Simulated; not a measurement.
# Pd2Br6Re, a composed functional: a self-consistent calculation at fixed positions

Program: an electronic-structure code (development build), plane waves with its own PAW datasets. The cell is a known structure type with other elements put in, at an estimated volume. It was generated, and needn't be a real material.

## Input

Lengths are in Å, energies in eV and positions fractional. Keys for the starting density, mixing and convergence are left out.

```yaml
crystal:
  lattice:
    - [0.0, 4.89209938, 4.89209938]
    - [4.89209938, 0.0, 4.89209938]
    - [4.89209938, 4.89209938, 0.0]
  atoms:
    - { symbol: Pd, position: [0.25, 0.25, 0.25] }
    - { symbol: Pd, position: [0.75, 0.75, 0.75] }
    - { symbol: Br, position: [0.7698, 0.2302, 0.2302] }
    - { symbol: Br, position: [0.2302, 0.7698, 0.2302] }
    - { symbol: Br, position: [0.2302, 0.7698, 0.7698] }
    - { symbol: Br, position: [0.7698, 0.2302, 0.7698] }
    - { symbol: Br, position: [0.2302, 0.2302, 0.7698] }
    - { symbol: Br, position: [0.7698, 0.7698, 0.2302] }
    - { symbol: Re, position: [0.0, 0.0, 0.0] }
kpoints:
  mp_grid: { grid: [3, 3, 3], shift: [0.0, 0.0, 0.0] }
magnetization:
  spin_polarized: false
scf:
  occupations: { method: fermi_dirac, width: 0.1236 }
  lower_state_search: "off"
hamiltonian:
  pseudopotentials: { kind: paw }
  xc: { exchange: r2scan, correlation: pbesol }
basis:
  ecutwfc: 500
```

## Result

- Free energy: -41671.9469 eV per cell, -4630.2163 eV per atom (its zero depends on the PAW datasets)
- Energy extrapolated to zero smearing: -41671.7231 eV per cell
- Valence electrons: 93
- k-points at the start of the run: 4
- Spin: not polarised

Electrons near each atom are the smooth valence density's integral over a sphere (radii in Å: Pd 1.40, Br 1.40, Re 1.40). The spheres may overlap, only waves up to 11 Å⁻¹ are summed, and the values aren't ionic charges.

| Atom | Electrons |
|---|---|
| Pd 1 | 16.82 |
| Pd 2 | 16.82 |
| Br 3 | 6.35 |
| Br 4 | 6.35 |
| Br 5 | 6.35 |
| Br 6 | 6.35 |
| Br 7 | 6.35 |
| Br 8 | 6.35 |
| Re 9 | 14.65 |

Long-wave Fourier components of the smooth valence density, as its integral over the cell times exp(-iG·r), in electrons:

| h k l | d, Å | Re | Im |
|---|---|---|---|
| 0 0 1 | 5.649 | 16.4 | 0.00 |
| 0 1 0 | 5.649 | 16.4 | 0.00 |
| 1 0 0 | 5.649 | 16.4 | 0.00 |
| 1 1 1 | 5.649 | 16.4 | 0.00 |
| 0 1 1 | 4.892 | -8.28 | 0.00 |
| 1 0 1 | 4.892 | -8.28 | 0.00 |
| 1 1 0 | 4.892 | -8.28 | 0.00 |
| 0 1 -1 | 3.459 | 28.3 | 0.00 |
| 1 0 -1 | 3.459 | 28.3 | 0.00 |
| 1 1 2 | 3.459 | 28.3 | 0.00 |
| 1 2 1 | 3.459 | 28.3 | 0.00 |
| 1 -1 0 | 3.459 | 28.3 | 0.00 |
| 2 1 1 | 3.459 | 28.3 | 0.00 |
| 0 1 2 | 2.950 | 7.43 | 0.00 |

This state isn't known to be the ground state.
